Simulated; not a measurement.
# Cs3Cl6Sc, a composed functional: a self-consistent calculation at fixed positions

Program: an electronic-structure code (development build), plane waves with its own PAW datasets. The cell is a slab in vacuum. It was generated, and needn't be a real material.

## Input

Lengths are in Å, energies in eV and positions fractional. Keys for the starting density, mixing and convergence are left out.

```yaml
crystal:
  lattice:
    - [7.899462, 0.0, 0.0]
    - [3.805792, 6.416554, 0.0]
    - [0.0, 0.0, 21.74483043]
  atoms:
    - { symbol: Cs, position: [0.450396, 0.448692, 0.53478958] }
    - { symbol: Cs, position: [0.774841, 0.792695, 0.39089751] }
    - { symbol: Cs, position: [0.786099, 0.806017, 0.60910249] }
    - { symbol: Cl, position: [0.967702, 0.953338, 0.53337766] }
    - { symbol: Cl, position: [0.267168, 0.804883, 0.4019185] }
    - { symbol: Cl, position: [0.290235, 0.256798, 0.40358159] }
    - { symbol: Cl, position: [0.947413, 0.461516, 0.5301952] }
    - { symbol: Cl, position: [0.821913, 0.265478, 0.39900173] }
    - { symbol: Cl, position: [0.428989, 0.985503, 0.53007833] }
    - { symbol: Sc, position: [0.121602, 0.149372, 0.45958886] }
kpoints:
  mp_grid: { grid: [3, 3, 1], shift: [0.5, 0.0, 0.0] }
magnetization:
  spin_polarized: false
scf:
  occupations: { method: methfessel_paxton, width: 0.2625 }
  lower_state_search: "off"
hamiltonian:
  pseudopotentials: { kind: paw }
  xc: { exchange: rpbe, correlation: vwn5 }
efield:
  axis: 3
  dipole_correction: true
basis:
  ecutwfc: 420
```

## Result

- Free energy: -26025.1135 eV per cell, -2602.5113 eV per atom (its zero depends on the PAW datasets)
- Energy extrapolated to zero smearing: -26025.1135 eV per cell
- Valence electrons: 80
- k-points at the start of the run: 5
- Spin: not polarised

Electrons near each atom are the smooth valence density's integral over a sphere (radii in Å: Cs 1.40, Cl 1.28, Sc 1.40). The spheres may overlap, only waves up to 11 Å⁻¹ are summed, and the values aren't ionic charges.

| Atom | Electrons |
|---|---|
| Cs 1 | 6.69 |
| Cs 2 | 6.69 |
| Cs 3 | 6.79 |
| Cl 4 | 6.30 |
| Cl 5 | 6.24 |
| Cl 6 | 6.32 |
| Cl 7 | 6.32 |
| Cl 8 | 6.26 |
| Cl 9 | 6.30 |
| Sc 10 | 9.61 |

Long-wave Fourier components of the smooth valence density, as the integral over the cell of the density times exp(-iG·r), in electrons:

| h k l | d, Å | Re | Im |
|---|---|---|---|
| 0 0 1 | 21.745 | -70.0 | -8.98 |
| 0 0 2 | 10.872 | 44.9 | 13.0 |
| 0 0 3 | 7.248 | -16.4 | -9.75 |
| 1 0 0 | 6.794 | 9.82 | -1.15 |
| 1 1 0 | 6.660 | -7.71 | -6.51 |
| 1 0 1 | 6.485 | -13.8 | 1.10 |
| 1 0 -1 | 6.485 | -3.79 | 4.55 |
| 0 1 0 | 6.417 | 10.6 | -2.33 |
| 1 1 1 | 6.368 | 0.39 | 4.63 |
| 1 1 -1 | 6.368 | 11.6 | 9.07 |
| 0 1 1 | 6.154 | -14.5 | 2.01 |
| 0 1 -1 | 6.154 | -3.91 | 5.44 |
| 1 0 2 | 5.762 | 14.6 | -3.35 |
| 1 0 -2 | 5.762 | -2.06 | -9.67 |

This state isn't known to be the ground state.
